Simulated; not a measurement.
# Ru2Tm4As4, r2SCAN: a self-consistent calculation at fixed positions

Program: an electronic-structure code (development build), plane waves with its own PAW datasets. The cell is a known structure type with other elements put in, at an estimated volume. It was generated, and needn't be a real material.

## Input

Lengths are in Å, energies in eV and positions fractional. Keys for the starting density, mixing and convergence are left out.

```yaml
crystal:
  lattice:
    - [4.109216, 0.0, 0.0]
    - [-2.054608, 3.558688, 0.0]
    - [0.0, 0.0, 13.826848]
  atoms:
    - { symbol: Ru, position: [0.0, 0.0, 0.25] }
    - { symbol: Ru, position: [0.0, 0.0, 0.75] }
    - { symbol: Tm, position: [0.3333, 0.6667, 0.61764] }
    - { symbol: Tm, position: [0.6666, 0.3333, 0.11764] }
    - { symbol: Tm, position: [0.3333, 0.6667, 0.88236] }
    - { symbol: Tm, position: [0.6667, 0.3334, 0.38236] }
    - { symbol: As, position: [0.0, 0.0, 0.0] }
    - { symbol: As, position: [0.0, 0.0, 0.5] }
    - { symbol: As, position: [0.3333, 0.6667, 0.25] }
    - { symbol: As, position: [0.6666, 0.3333, 0.75] }
kpoints:
  mp_grid: { grid: [5, 5, 2], shift: [0.0, 0.0, 0.0] }
magnetization:
  spin_polarized: false
scf:
  occupations: { method: fermi_dirac }
  lower_state_search: "off"
hamiltonian:
  pseudopotentials: { kind: paw }
  xc: r2scan
basis:
  ecutwfc: 500
```

## Result

- Free energy: -82937.5112 eV per cell, -8293.7511 eV per atom (its zero depends on the PAW datasets)
- Energy extrapolated to zero smearing: -82936.9214 eV per cell
- Valence electrons: 184
- k-points at the start of the run: 26
- Spin: not polarised

Electrons near each atom are the smooth valence density's integral over a sphere (radii in Å: Ru 1.40, Tm 1.40, As 1.40). The spheres may overlap, only waves up to 11 Å⁻¹ are summed, and the values aren't ionic charges.

| Atom | Electrons |
|---|---|
| Ru 1 | 15.51 |
| Ru 2 | 15.51 |
| Tm 3 | 20.90 |
| Tm 4 | 20.90 |
| Tm 5 | 20.90 |
| Tm 6 | 20.90 |
| As 7 | 14.21 |
| As 8 | 14.22 |
| As 9 | 14.66 |
| As 10 | 14.66 |

Long-wave Fourier components of the smooth valence density, as its integral over the cell times exp(-iG·r), in electrons:

| h k l | d, Å | Re | Im |
|---|---|---|---|
| 0 0 2 | 6.913 | -21.0 | 0.00 |
| 0 1 0 | 3.559 | -0.78 | 0.01 |
| 1 0 0 | 3.559 | -0.79 | -0.01 |
| 1 -1 0 | 3.559 | -0.80 | -0.01 |
| 0 0 4 | 3.457 | -0.81 | 0.00 |
| 0 1 1 | 3.446 | -20.7 | 0.00 |
| 0 1 -1 | 3.446 | 20.7 | -0.01 |
| 1 0 1 | 3.446 | 20.7 | 0.00 |
| 1 0 -1 | 3.446 | -20.7 | 0.00 |
| 1 -1 1 | 3.446 | -20.7 | -0.01 |
| 1 -1 -1 | 3.446 | 20.7 | 0.01 |
| 0 1 2 | 3.164 | 8.04 | -0.01 |
| 0 1 -2 | 3.164 | 8.05 | 0.01 |
| 1 0 2 | 3.164 | 8.05 | 0.01 |

This state isn't known to be the ground state.
